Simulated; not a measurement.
# Cr2Ge4, PBE with spin-orbit coupling: a self-consistent calculation at fixed positions

Program: an electronic-structure code (development build), plane waves with its own PAW datasets. The cell is a known structure type with other elements put in, at an estimated volume. It was generated, and needn't be a real material.

## Input

Lengths are in Å, energies in eV and positions fractional. Keys for the starting density, mixing and convergence are left out.

```yaml
crystal:
  lattice:
    - [5.220903, 0.0, 0.0]
    - [0.0, 5.953952, 0.0]
    - [0.0, 0.0, 2.83371]
  atoms:
    - { symbol: Cr, position: [0.0, 0.0, 0.0], spin: 3, spin_axis: [0.93769, 0.14796, -0.3144] }
    - { symbol: Cr, position: [0.5, 0.5, 0.5], spin: 3, spin_axis: [0.93769, 0.14796, -0.3144] }
    - { symbol: Ge, position: [0.1764, 0.3638, 0.0] }
    - { symbol: Ge, position: [0.8236, 0.6362, 0.0] }
    - { symbol: Ge, position: [0.6764, 0.1362, 0.5] }
    - { symbol: Ge, position: [0.3236, 0.8638, 0.5] }
kpoints:
  mp_grid: { grid: [4, 3, 6], shift: [0.5, 0.5, 0.0] }
magnetization:
  noncollinear: true
  spin_orbit: true
scf:
  occupations: { method: fermi_dirac, width: 0.0243 }
hamiltonian:
  pseudopotentials: { kind: paw_fr }
  xc: pbe
basis:
  ecutwfc: 420
```

## Result

- Free energy: -23932.2787 eV per cell, -3988.7131 eV per atom (its zero depends on the PAW datasets)
- Energy extrapolated to zero smearing: -23932.2749 eV per cell
- Valence electrons: 84
- k-points at the start of the run: 36
- Spin: spinor wavefunctions
- Total spin moment of the cell: about (4.1, 0.1, -0.2) μB

Electrons near each atom are the smooth valence density's integral over a sphere (radii in Å: Cr 1.40, Ge 1.40). The spheres may overlap, only waves up to 11 Å⁻¹ are summed, and the values aren't ionic charges. The spin moments are the program's own, under a smooth weight round each atom that overlaps its neighbours', so an atom can show some of a neighbour's spin and they needn't add up to the total.

| Atom | Electrons | Spin moment (x, y, z), μB |
|---|---|---|
| Cr 1 | 14.02 | 1.75, -0.01, -0.09 |
| Cr 2 | 14.02 | 1.75, 0.10, -0.09 |
| Ge 3 | 13.31 | 0.06, 0.00, 0.00 |
| Ge 4 | 13.31 | 0.06, 0.00, 0.00 |
| Ge 5 | 13.31 | 0.06, 0.00, 0.00 |
| Ge 6 | 13.31 | 0.06, 0.00, 0.00 |

Long-wave Fourier components of the smooth valence density, as its integral over the cell times exp(-iG·r), in electrons:

| h k l | d, Å | Re | Im |
|---|---|---|---|
| 1 1 0 | 3.925 | 9.07 | 0.00 |
| 1 -1 0 | 3.925 | 9.07 | 0.00 |
| 0 2 0 | 2.977 | 13.4 | 0.00 |
| 2 0 0 | 2.611 | -4.38 | 0.00 |
| 1 2 0 | 2.586 | 31.3 | 0.00 |
| 1 -2 0 | 2.586 | -31.3 | 0.00 |
| 0 1 1 | 2.559 | -6.25 | 0.00 |
| 0 1 -1 | 2.559 | -6.25 | 0.00 |
| 1 0 1 | 2.490 | 31.7 | 0.00 |
| 1 0 -1 | 2.490 | 31.7 | 0.00 |
| 2 1 0 | 2.391 | -20.1 | 0.00 |
| 2 -1 0 | 2.391 | 20.1 | 0.00 |
| 1 1 1 | 2.298 | -21.9 | 0.00 |
| 1 1 -1 | 2.298 | -21.9 | 0.00 |

This state isn't known to be the ground state.
